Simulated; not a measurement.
# OsRb2NaF6, r2SCAN: a self-consistent calculation at fixed positions

Program: an electronic-structure code (development build), plane waves with its own PAW datasets. The cell is a known structure type with other elements put in, then strained and with its atoms displaced. It was generated, and needn't be a real material.

## Input

Lengths are in Å, energies in eV and positions fractional. Keys for the starting density, mixing and convergence are left out.

```yaml
crystal:
  lattice:
    - [-0.028049, 4.311354, 4.379767]
    - [4.306937, 0.031789, 4.319929]
    - [4.263752, 4.208331, 0.074974]
  atoms:
    - { symbol: Os, position: [0.994423, 0.001033, 0.003774] }
    - { symbol: Rb, position: [0.248708, 0.255784, 0.244121] }
    - { symbol: Rb, position: [0.746151, 0.748902, 0.753409] }
    - { symbol: Na, position: [0.499253, 0.501342, 0.492713] }
    - { symbol: F, position: [0.757427, 0.242305, 0.239315] }
    - { symbol: F, position: [0.23599, 0.75524, 0.241292] }
    - { symbol: F, position: [0.229363, 0.760705, 0.76915] }
    - { symbol: F, position: [0.760566, 0.242374, 0.759325] }
    - { symbol: F, position: [0.244089, 0.236393, 0.758162] }
    - { symbol: F, position: [0.756084, 0.760044, 0.238012] }
kpoints:
  mp_grid: { grid: [4, 4, 4], shift: [0.0, 0.5, 0.0] }
magnetization:
  spin_polarized: false
scf:
  occupations: { method: fermi_dirac, width: 0.0141 }
  lower_state_search: "off"
hamiltonian:
  pseudopotentials: { kind: paw }
  xc: r2scan
basis:
  ecutwfc: 500
```

## Result

- Free energy: -24307.9167 eV per cell, -2430.7917 eV per atom (its zero depends on the PAW datasets)
- Energy extrapolated to zero smearing: -24307.9072 eV per cell
- Valence electrons: 85
- k-points at the start of the run: 32
- Spin: not polarised

Electrons near each atom are the smooth valence density's integral over a sphere (radii in Å: Os 1.40, Rb 1.40, Na 1.40, F 0.96). The spheres may overlap, only waves up to 11 Å⁻¹ are summed, and the values aren't ionic charges.

| Atom | Electrons |
|---|---|
| Os 1 | 14.87 |
| Rb 2 | 7.46 |
| Rb 3 | 7.46 |
| Na 4 | 8.51 |
| F 5 | 6.74 |
| F 6 | 6.75 |
| F 7 | 6.74 |
| F 8 | 6.74 |
| F 9 | 6.73 |
| F 10 | 6.73 |

Long-wave Fourier components of the smooth valence density, as its integral over the cell times exp(-iG·r), in electrons:

| h k l | d, Å | Re | Im |
|---|---|---|---|
| 1 0 0 | 5.021 | 7.35 | 0.46 |
| 1 1 1 | 4.977 | 7.47 | -0.24 |
| 0 1 0 | 4.928 | 6.70 | -0.01 |
| 0 0 1 | 4.862 | 7.82 | -0.67 |
| 1 1 0 | 4.311 | 20.0 | 0.79 |
| 0 1 1 | 4.299 | 20.2 | 0.82 |
| 1 0 1 | 4.242 | 20.1 | 0.45 |
| 2 1 1 | 3.072 | 13.5 | 0.88 |
| 1 2 1 | 3.050 | 13.4 | 0.10 |
| 1 -1 0 | 3.045 | 13.4 | 0.00 |
| 1 0 -1 | 3.038 | 13.4 | -0.13 |
| 1 1 2 | 2.994 | 13.2 | 1.01 |
| 0 1 -1 | 2.977 | 12.9 | -0.30 |
| 2 1 0 | 2.619 | 2.57 | 0.60 |

This state isn't known to be the ground state.
